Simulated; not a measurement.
# Sb3S4Br4, BLYP: a self-consistent calculation at fixed positions

Program: an electronic-structure code (development build), plane waves with its own PAW datasets. The cell is a crystal's, with a point defect. It was generated, and needn't be a real material.

## Input

Lengths are in Å, energies in eV and positions fractional. Keys for the starting density, mixing and convergence are left out.

```yaml
crystal:
  lattice:
    - [7.883891, -0.048373, -0.02892]
    - [-0.058507, 9.564409, -0.000215]
    - [-0.01446, -8.9e-05, 3.965279]
  atoms:
    - { symbol: Sb, position: [0.876323, 0.845415, 0.694415] }
    - { symbol: Sb, position: [0.618974, 0.382211, 0.291888] }
    - { symbol: Sb, position: [0.321179, 0.638834, 0.714956] }
    - { symbol: S, position: [0.796442, 0.071736, 0.226345] }
    - { symbol: S, position: [0.214842, 0.970385, 0.731378] }
    - { symbol: S, position: [0.307577, 0.462719, 0.262875] }
    - { symbol: S, position: [0.695703, 0.556187, 0.746993] }
    - { symbol: Br, position: [0.480397, 0.85083, 0.230686] }
    - { symbol: Br, position: [0.526383, 0.185747, 0.680109] }
    - { symbol: Br, position: [0.978855, 0.642463, 0.231553] }
    - { symbol: Br, position: [0.039328, 0.297597, 0.791891] }
kpoints:
  mp_grid: { grid: [3, 2, 5], shift: [0.0, 0.0, 0.0] }
magnetization:
  spin_polarized: false
scf:
  occupations: { method: fermi_dirac }
  lower_state_search: "off"
hamiltonian:
  pseudopotentials: { kind: paw }
  xc: blyp
basis:
  ecutwfc: 420
```

## Result

- Free energy: -34307.2821 eV per cell, -3118.8438 eV per atom (its zero depends on the PAW datasets)
- Energy extrapolated to zero smearing: -34307.1039 eV per cell
- Valence electrons: 97
- k-points at the start of the run: 16
- Spin: not polarised

Electrons near each atom are the smooth valence density's integral over a sphere (radii in Å: Sb 1.40, S 1.32, Br 1.40). The spheres may overlap, only waves up to 11 Å⁻¹ are summed, and the values aren't ionic charges.

| Atom | Electrons |
|---|---|
| Sb 1 | 12.74 |
| Sb 2 | 12.99 |
| Sb 3 | 12.84 |
| S 4 | 4.93 |
| S 5 | 4.88 |
| S 6 | 5.30 |
| S 7 | 5.24 |
| Br 8 | 5.96 |
| Br 9 | 6.09 |
| Br 10 | 6.06 |
| Br 11 | 5.88 |

Long-wave Fourier components of the smooth valence density, as its integral over the cell times exp(-iG·r), in electrons:

| h k l | d, Å | Re | Im |
|---|---|---|---|
| 0 1 0 | 9.564 | -11.1 | 10.1 |
| 1 0 0 | 7.883 | -7.10 | 5.97 |
| 1 -1 0 | 6.120 | 3.52 | -3.07 |
| 1 1 0 | 6.047 | 17.4 | 14.0 |
| 0 2 0 | 4.782 | -1.44 | 7.43 |
| 1 -2 0 | 4.111 | 9.90 | -2.30 |
| 1 2 0 | 4.066 | -17.1 | -0.73 |
| 0 0 1 | 3.965 | -8.64 | 9.60 |
| 2 0 0 | 3.942 | -2.00 | 7.47 |
| 0 1 -1 | 3.663 | 14.1 | -8.71 |
| 0 1 1 | 3.663 | -12.4 | 5.23 |
| 2 -1 0 | 3.660 | 26.5 | 13.7 |
| 2 1 0 | 3.629 | -19.8 | 2.53 |
| 1 0 -1 | 3.553 | -5.96 | -11.1 |

This state isn't known to be the ground state.
